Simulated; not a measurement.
# CsH, PBE: a self-consistent calculation at fixed positions

Program: an electronic-structure code (development build), plane waves with its own PAW datasets. The cell matches entry 9008622 of the Crystallography Open Database, at 1.024 times its volume per atom.

## Input

Lengths are in Å, energies in eV and positions fractional. Keys for the starting density, mixing and convergence are left out.

```yaml
crystal:
  lattice:
    - [0.0, 3.213119, 3.213119]
    - [3.213119, 0.0, 3.213119]
    - [3.213119, 3.213119, 0.0]
  atoms:
    - { symbol: Cs, position: [0.0, 0.0, 0.0] }
    - { symbol: H, position: [0.5, 0.5, 0.5] }
kpoints:
  mp_grid: { grid: [5, 5, 5], shift: [0.0, 0.0, 0.0] }
magnetization:
  spin_polarized: false
scf:
  occupations: { method: fermi_dirac }
  lower_state_search: "off"
hamiltonian:
  pseudopotentials: { kind: paw }
  xc: pbe
basis:
  ecutwfc: 420
```

## Result

- Free energy: -5686.9576 eV per cell, -2843.4788 eV per atom (its zero depends on the PAW datasets)
- Energy extrapolated to zero smearing: -5686.9576 eV per cell
- Valence electrons: 10
- k-points at the start of the run: 10
- Spin: not polarised

Electrons near each atom are the smooth valence density's integral over a sphere (radii in Å: Cs 1.40, H 0.66). The spheres may overlap, only waves up to 11 Å⁻¹ are summed, and the values aren't ionic charges.

| Atom | Electrons |
|---|---|
| Cs 1 | 6.69 |
| H 2 | 0.59 |

Long-wave Fourier components of the smooth valence density, as its integral over the cell times exp(-iG·r), in electrons:

| h k l | d, Å | Re | Im |
|---|---|---|---|
| 0 1 0 | 3.710 | 3.26 | 0.00 |
| 1 0 0 | 3.710 | 3.26 | 0.00 |
| 1 1 1 | 3.710 | 3.26 | 0.00 |
| 0 0 1 | 3.710 | 3.26 | 0.00 |
| 0 1 1 | 3.213 | 4.36 | 0.00 |
| 1 0 1 | 3.213 | 4.36 | 0.00 |
| 1 1 0 | 3.213 | 4.36 | 0.00 |
| 1 2 1 | 2.272 | 1.83 | 0.00 |
| 2 1 1 | 2.272 | 1.83 | 0.00 |
| 0 1 -1 | 2.272 | 1.83 | 0.00 |
| 1 0 -1 | 2.272 | 1.83 | 0.00 |
| 1 1 2 | 2.272 | 1.83 | 0.00 |
| 1 -1 0 | 2.272 | 1.83 | 0.00 |
| 1 2 2 | 1.938 | 0.08 | 0.00 |

This state isn't known to be the ground state.
